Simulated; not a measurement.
# Sr2Tl2, PBEsol: a self-consistent calculation at fixed positions

Program: an electronic-structure code (development build), plane waves with its own PAW datasets. The cell is strained, with displaced atoms. It was generated, and needn't be a real material.

## Input

Lengths are in Å, energies in eV and positions fractional. Keys for the starting density, mixing and convergence are left out.

```yaml
crystal:
  lattice:
    - [8.14434, 0.001146, 3.7e-05]
    - [0.000573, 4.038179, -0.004678]
    - [1.9e-05, -0.004678, 4.02457]
  atoms:
    - { symbol: Sr, position: [0.014467, 0.018172, 0.017243] }
    - { symbol: Sr, position: [0.466466, 0.956626, 0.061832] }
    - { symbol: Tl, position: [0.283216, 0.545813, 0.548061] }
    - { symbol: Tl, position: [0.76517, 0.423039, 0.43759] }
kpoints:
  mp_grid: { grid: [3, 5, 5], shift: [0.5, 0.0, 0.5] }
magnetization:
  spin_polarized: false
scf:
  occupations: { method: fermi_dirac }
  lower_state_search: "off"
hamiltonian:
  pseudopotentials: { kind: paw }
  xc: pbesol
basis:
  ecutwfc: 420
```

## Result

- Free energy: -29577.0302 eV per cell, -7394.2576 eV per atom (its zero depends on the PAW datasets)
- Energy extrapolated to zero smearing: -29576.9952 eV per cell
- Valence electrons: 46
- k-points at the start of the run: 38
- Spin: not polarised

Electrons near each atom are the smooth valence density's integral over a sphere (radii in Å: Sr 1.40, Tl 1.40). The spheres may overlap, only waves up to 11 Å⁻¹ are summed, and the values aren't ionic charges.

| Atom | Electrons |
|---|---|
| Sr 1 | 8.04 |
| Sr 2 | 8.09 |
| Tl 3 | 11.40 |
| Tl 4 | 11.29 |

Long-wave Fourier components of the smooth valence density, as its integral over the cell times exp(-iG·r), in electrons:

| h k l | d, Å | Re | Im |
|---|---|---|---|
| 1 0 0 | 8.144 | -1.19 | -2.43 |
| 2 0 0 | 4.072 | -5.44 | 6.82 |
| 0 1 0 | 4.038 | -4.59 | -0.66 |
| 0 0 1 | 4.025 | -5.09 | -3.75 |
| 1 1 0 | 3.618 | 7.62 | -4.11 |
| 1 -1 0 | 3.618 | -5.19 | 1.83 |
| 1 0 1 | 3.608 | 6.40 | -0.80 |
| 1 0 -1 | 3.608 | -3.67 | -2.13 |
| 2 1 0 | 2.868 | 18.7 | -0.87 |
| 2 -1 0 | 2.867 | 20.2 | -4.56 |
| 2 0 1 | 2.862 | 19.7 | -4.10 |
| 2 0 -1 | 2.862 | 19.2 | -1.54 |
| 0 1 -1 | 2.854 | 20.7 | 3.28 |
| 0 1 1 | 2.847 | 18.0 | -0.07 |

This state isn't known to be the ground state.
